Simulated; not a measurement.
# Lu2Cl2O4H4, PBEsol: a self-consistent calculation at fixed positions

Program: an electronic-structure code (development build), plane waves with its own PAW datasets. The cell matches entry 4315699 of the Crystallography Open Database, at 0.992 times its volume per atom.

## Input

Lengths are in Å, energies in eV and positions fractional. Keys for the starting density, mixing and convergence are left out.

```yaml
crystal:
  lattice:
    - [6.166737, 0.0, 0.0]
    - [0.0, 3.503549, 0.0]
    - [-1.68167, 0.0, 6.31308]
  atoms:
    - { symbol: Lu, position: [0.27931, 0.25, 0.10637] }
    - { symbol: Lu, position: [0.72069, 0.75, 0.89363] }
    - { symbol: Cl, position: [0.2271, 0.75, 0.4222] }
    - { symbol: Cl, position: [0.7729, 0.25, 0.5778] }
    - { symbol: O, position: [0.1052, 0.75, 0.906] }
    - { symbol: O, position: [0.8948, 0.25, 0.094] }
    - { symbol: H, position: [0.131, 0.75, 0.7645] }
    - { symbol: H, position: [0.869, 0.25, 0.2355] }
    - { symbol: O, position: [0.5412, 0.75, 0.1582] }
    - { symbol: O, position: [0.4588, 0.25, 0.8418] }
    - { symbol: H, position: [0.6442, 0.75, 0.2996] }
    - { symbol: H, position: [0.3558, 0.25, 0.7004] }
kpoints:
  mp_grid: { grid: [3, 5, 3], shift: [0.0, 0.0, 0.5] }
magnetization:
  spin_polarized: false
scf:
  occupations: { method: fermi_dirac }
  lower_state_search: "off"
hamiltonian:
  pseudopotentials: { kind: paw }
  xc: pbesol
basis:
  ecutwfc: 420
```

## Result

- Free energy: -33665.6117 eV per cell, -2805.4676 eV per atom (its zero depends on the PAW datasets)
- Energy extrapolated to zero smearing: -33665.6117 eV per cell
- Valence electrons: 92
- k-points at the start of the run: 15
- Spin: not polarised

Electrons near each atom are the smooth valence density's integral over a sphere (radii in Å: Lu 1.40, Cl 1.28, O 0.95, H 0.66). The spheres may overlap, only waves up to 11 Å⁻¹ are summed, and the values aren't ionic charges.

| Atom | Electrons |
|---|---|
| Lu 1 | 22.95 |
| Lu 2 | 22.95 |
| Cl 3 | 6.24 |
| Cl 4 | 6.24 |
| O 5 | 5.88 |
| O 6 | 5.88 |
| H 7 | 1.02 |
| H 8 | 1.02 |
| O 9 | 5.87 |
| O 10 | 5.87 |
| H 11 | 1.02 |
| H 12 | 1.02 |

Long-wave Fourier components of the smooth valence density, as its integral over the cell times exp(-iG·r), in electrons:

| h k l | d, Å | Re | Im |
|---|---|---|---|
| 0 0 1 | 6.313 | 39.8 | 0.00 |
| 1 0 0 | 5.959 | -8.30 | 0.00 |
| 1 0 -1 | 5.027 | 17.0 | 0.00 |
| 1 0 1 | 3.865 | -25.7 | 0.00 |
| 0 0 2 | 3.156 | 10.4 | 0.00 |
| 1 0 -2 | 3.144 | 25.7 | 0.00 |
| 0 1 1 | 3.063 | -15.5 | 0.00 |
| 0 1 -1 | 3.063 | 15.5 | 0.00 |
| 1 1 0 | 3.020 | -23.7 | 0.00 |
| 1 -1 0 | 3.020 | 23.7 | 0.00 |
| 2 0 -1 | 3.010 | -21.0 | 0.00 |
| 2 0 0 | 2.979 | -28.9 | 0.00 |
| 1 1 -1 | 2.874 | -20.1 | 0.00 |
| 1 -1 -1 | 2.874 | 20.1 | 0.00 |

This state isn't known to be the ground state.
